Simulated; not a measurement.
# C3SiO2H10, a composed functional: a self-consistent calculation at fixed positions

Program: an electronic-structure code (development build), plane waves with its own PAW datasets. The system is an isolated atom, molecule or cluster in a periodic box.

## Input

Lengths are in Å, energies in eV and positions fractional. Keys for the starting density, mixing and convergence are left out.

```yaml
crystal:
  lattice:
    - [16.20713, 0.0, 0.0]
    - [0.0, 16.141998, 0.0]
    - [0.0, 0.0, 14.808341]
  atoms:
    - { symbol: C, position: [0.591318276, 0.421445284, 0.552711429] }
    - { symbol: C, position: [0.497408852, 0.465934051, 0.565641531] }
    - { symbol: Si, position: [0.431802811, 0.427206869, 0.464849239] }
    - { symbol: O, position: [0.501735941, 0.553070489, 0.570802167] }
    - { symbol: C, position: [0.569227865, 0.586920725, 0.506057371] }
    - { symbol: O, position: [0.648800041, 0.590374128, 0.545398737] }
    - { symbol: H, position: [0.577897797, 0.357186793, 0.565085427] }
    - { symbol: H, position: [0.62951366, 0.447015819, 0.604837746] }
    - { symbol: H, position: [0.616198735, 0.438835882, 0.486176782] }
    - { symbol: H, position: [0.474964754, 0.437742384, 0.615625856] }
    - { symbol: H, position: [0.467172798, 0.467184223, 0.384374144] }
    - { symbol: H, position: [0.351199959, 0.457283348, 0.484299117] }
    - { symbol: H, position: [0.442704061, 0.352617034, 0.458071899] }
    - { symbol: H, position: [0.544233789, 0.647382966, 0.485098067] }
    - { symbol: H, position: [0.559981836, 0.551662815, 0.442167854] }
    - { symbol: H, position: [0.630249728, 0.629278929, 0.594859225] }
kpoints:
  mp_grid: { grid: [1, 1, 1], shift: [0.0, 0.0, 0.0] }
magnetization:
  spin_polarized: false
scf:
  occupations: { method: fixed }
  lower_state_search: "off"
hamiltonian:
  pseudopotentials: { kind: paw }
  xc: { exchange: r2scan, correlation: pbesol }
basis:
  ecutwfc: 500
```

## Result

- Free energy: -2697.0998 eV per cell, -168.5687 eV per atom (its zero depends on the PAW datasets)
- Valence electrons: 38
- k-points at the start of the run: 1
- Spin: not polarised

Electrons near each atom are the smooth valence density's integral over a sphere (radii in Å: C 1.06, Si 1.40, O 0.95, H 0.66). The spheres may overlap, only waves up to 11 Å⁻¹ are summed, and the values aren't ionic charges.

| Atom | Electrons |
|---|---|
| C 1 | 4.51 |
| C 2 | 4.70 |
| Si 3 | 4.47 |
| O 4 | 5.89 |
| C 5 | 4.64 |
| O 6 | 5.95 |
| H 7 | 0.90 |
| H 8 | 0.91 |
| H 9 | 0.87 |
| H 10 | 1.11 |
| H 11 | 0.75 |
| H 12 | 0.77 |
| H 13 | 0.92 |
| H 14 | 0.89 |
| H 15 | 0.87 |
| H 16 | 0.96 |

Long-wave Fourier components of the smooth valence density, as its integral over the cell times exp(-iG·r), in electrons:

| h k l | d, Å | Re | Im |
|---|---|---|---|
| 1 0 0 | 16.207 | -31.9 | 8.64 |
| 0 1 0 | 16.142 | -32.8 | 1.52 |
| 0 0 1 | 14.808 | -34.7 | 7.04 |
| 1 1 0 | 11.437 | 24.1 | -7.77 |
| 1 -1 0 | 11.437 | 31.3 | -6.40 |
| 1 0 1 | 10.932 | 25.7 | -13.9 |
| 1 0 -1 | 10.932 | 32.4 | -2.21 |
| 0 1 1 | 10.912 | 28.8 | -7.87 |
| 0 1 -1 | 10.912 | 31.0 | 4.64 |
| 1 1 1 | 9.052 | -18.2 | 12.6 |
| 1 1 -1 | 9.052 | -25.2 | 2.27 |
| 1 -1 1 | 9.052 | -26.5 | 11.2 |
| 1 -1 -1 | 9.052 | -30.6 | 0.41 |
| 2 0 0 | 8.104 | 18.0 | -11.5 |

This state isn't known to be the ground state.
